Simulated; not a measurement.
# YCd, r2SCAN: a self-consistent calculation at fixed positions

Program: an electronic-structure code (development build), plane waves with its own PAW datasets. The cell matches entry 1524798 of the Crystallography Open Database, at 1.013 times its volume per atom.

## Input

Lengths are in Å, energies in eV and positions fractional. Keys for the starting density, mixing and convergence are left out.

```yaml
crystal:
  lattice:
    - [3.73514593, 0.0, 0.0]
    - [0.0, 3.73514593, 0.0]
    - [0.0, 0.0, 3.73514593]
  atoms:
    - { symbol: "Y", position: [0.5, 0.5, 0.5] }
    - { symbol: Cd, position: [0.0, 0.0, 0.0] }
kpoints:
  mp_grid: { grid: [5, 5, 5], shift: [0.0, 0.0, 0.0] }
magnetization:
  spin_polarized: false
scf:
  occupations: { method: methfessel_paxton, width: 0.0292 }
  lower_state_search: "off"
hamiltonian:
  pseudopotentials: { kind: paw }
  xc: r2scan
basis:
  ecutwfc: 500
```

## Result

- Free energy: -12128.6753 eV per cell, -6064.3376 eV per atom (its zero depends on the PAW datasets)
- Energy extrapolated to zero smearing: -12128.6755 eV per cell
- Valence electrons: 31
- k-points at the start of the run: 10
- Spin: not polarised

Electrons near each atom are the smooth valence density's integral over a sphere (radii in Å: Y 1.40, Cd 1.40). The spheres may overlap, only waves up to 11 Å⁻¹ are summed, and the values aren't ionic charges.

| Atom | Electrons |
|---|---|
| Y 1 | 8.77 |
| Cd 2 | 18.84 |

Long-wave Fourier components of the smooth valence density, as its integral over the cell times exp(-iG·r), in electrons:

| h k l | d, Å | Re | Im |
|---|---|---|---|
| 0 0 1 | 3.735 | 8.87 | 0.00 |
| 0 1 0 | 3.735 | 8.87 | 0.00 |
| 1 0 0 | 3.735 | 8.87 | 0.00 |
| 0 1 1 | 2.641 | 16.6 | 0.00 |
| 0 1 -1 | 2.641 | 16.6 | 0.00 |
| 1 0 1 | 2.641 | 16.6 | 0.00 |
| 1 0 -1 | 2.641 | 16.6 | 0.00 |
| 1 1 0 | 2.641 | 16.6 | 0.00 |
| 1 -1 0 | 2.641 | 16.6 | 0.00 |
| 1 1 1 | 2.156 | 6.66 | 0.00 |
| 1 1 -1 | 2.156 | 6.66 | 0.00 |
| 1 -1 1 | 2.156 | 6.66 | 0.00 |
| 1 -1 -1 | 2.156 | 6.66 | 0.00 |
| 0 0 2 | 1.868 | 11.0 | 0.00 |

This state isn't known to be the ground state.
